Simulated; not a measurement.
# Pr2O2Br2, PBE: a self-consistent calculation at fixed positions

Program: an electronic-structure code (development build), plane waves with its own PAW datasets. The cell matches entry 2232654 of the Crystallography Open Database, at 1.000 times its volume per atom.

## Input

Lengths are in Å, energies in eV and positions fractional. Keys for the starting density, mixing and convergence are left out.

```yaml
crystal:
  lattice:
    - [4.067099, 0.0, 0.0]
    - [0.0, 4.067099, 0.0]
    - [0.0, 0.0, 7.466898]
  atoms:
    - { symbol: Pr, position: [0.25, 0.25, 0.15763], spin: 2, spin_axis: [0.77552, -0.56878, 0.27396] }
    - { symbol: Pr, position: [0.75, 0.75, 0.84237], spin: 2, spin_axis: [-0.99427, -0.10638, 0.01059] }
    - { symbol: O, position: [0.75, 0.25, 0.0] }
    - { symbol: O, position: [0.25, 0.75, 0.0] }
    - { symbol: Br, position: [0.25, 0.25, 0.64087] }
    - { symbol: Br, position: [0.75, 0.75, 0.35913] }
kpoints:
  mp_grid: { grid: [5, 5, 3], shift: [0.5, 0.5, 0.5] }
magnetization:
  noncollinear: true
  spin_orbit: false
scf:
  occupations: { method: fermi_dirac }
hamiltonian:
  pseudopotentials: { kind: paw }
  xc: pbe
basis:
  ecutwfc: 420
```

## Result

- Free energy: -20582.5802 eV per cell, -3430.4300 eV per atom (its zero depends on the PAW datasets)
- Energy extrapolated to zero smearing: -20582.4304 eV per cell
- Valence electrons: 52
- k-points at the start of the run: 12
- Spin: spinor wavefunctions
- Total spin moment of the cell: about (-1.1, -3.5, 1.5) μB

Electrons near each atom are the smooth valence density's integral over a sphere (radii in Å: Pr 1.40, O 0.95, Br 1.40). The spheres may overlap, only waves up to 11 Å⁻¹ are summed, and the values aren't ionic charges. The spin moments are the program's own, under a smooth weight round each atom that overlaps its neighbours', so an atom can show some of a neighbour's spin and they needn't add up to the total.

| Atom | Electrons | Spin moment (x, y, z), μB |
|---|---|---|
| Pr 1 | 10.46 | -0.53, -1.64, 0.69 |
| Pr 2 | 10.46 | -0.53, -1.64, 0.69 |
| O 3 | 5.70 | -0.01, -0.01, 0.01 |
| O 4 | 5.70 | -0.01, -0.01, 0.01 |
| Br 5 | 6.12 | 0.00, 0.01, 0.00 |
| Br 6 | 6.12 | 0.00, 0.01, 0.00 |

Long-wave Fourier components of the smooth valence density, as its integral over the cell times exp(-iG·r), in electrons:

| h k l | d, Å | Re | Im |
|---|---|---|---|
| 0 0 1 | 7.467 | 15.9 | 0.00 |
| 0 0 2 | 3.733 | 2.81 | 0.00 |
| 0 1 1 | 3.572 | -5.73 | 0.00 |
| 0 1 -1 | 3.572 | 5.73 | 0.00 |
| 1 0 1 | 3.572 | -5.73 | 0.00 |
| 1 0 -1 | 3.572 | 5.73 | 0.00 |
| 1 1 0 | 2.876 | -7.05 | 0.00 |
| 1 -1 0 | 2.876 | 7.05 | 0.00 |
| 0 1 2 | 2.750 | -13.9 | 0.00 |
| 0 1 -2 | 2.750 | 13.9 | 0.00 |
| 1 0 2 | 2.750 | -13.9 | 0.00 |
| 1 0 -2 | 2.750 | 13.9 | 0.00 |
| 1 1 1 | 2.684 | 6.03 | 0.00 |
| 1 1 -1 | 2.684 | 6.03 | 0.00 |

This state isn't known to be the ground state. An open f shell has many self-consistent states, and a run often ends in a higher one.
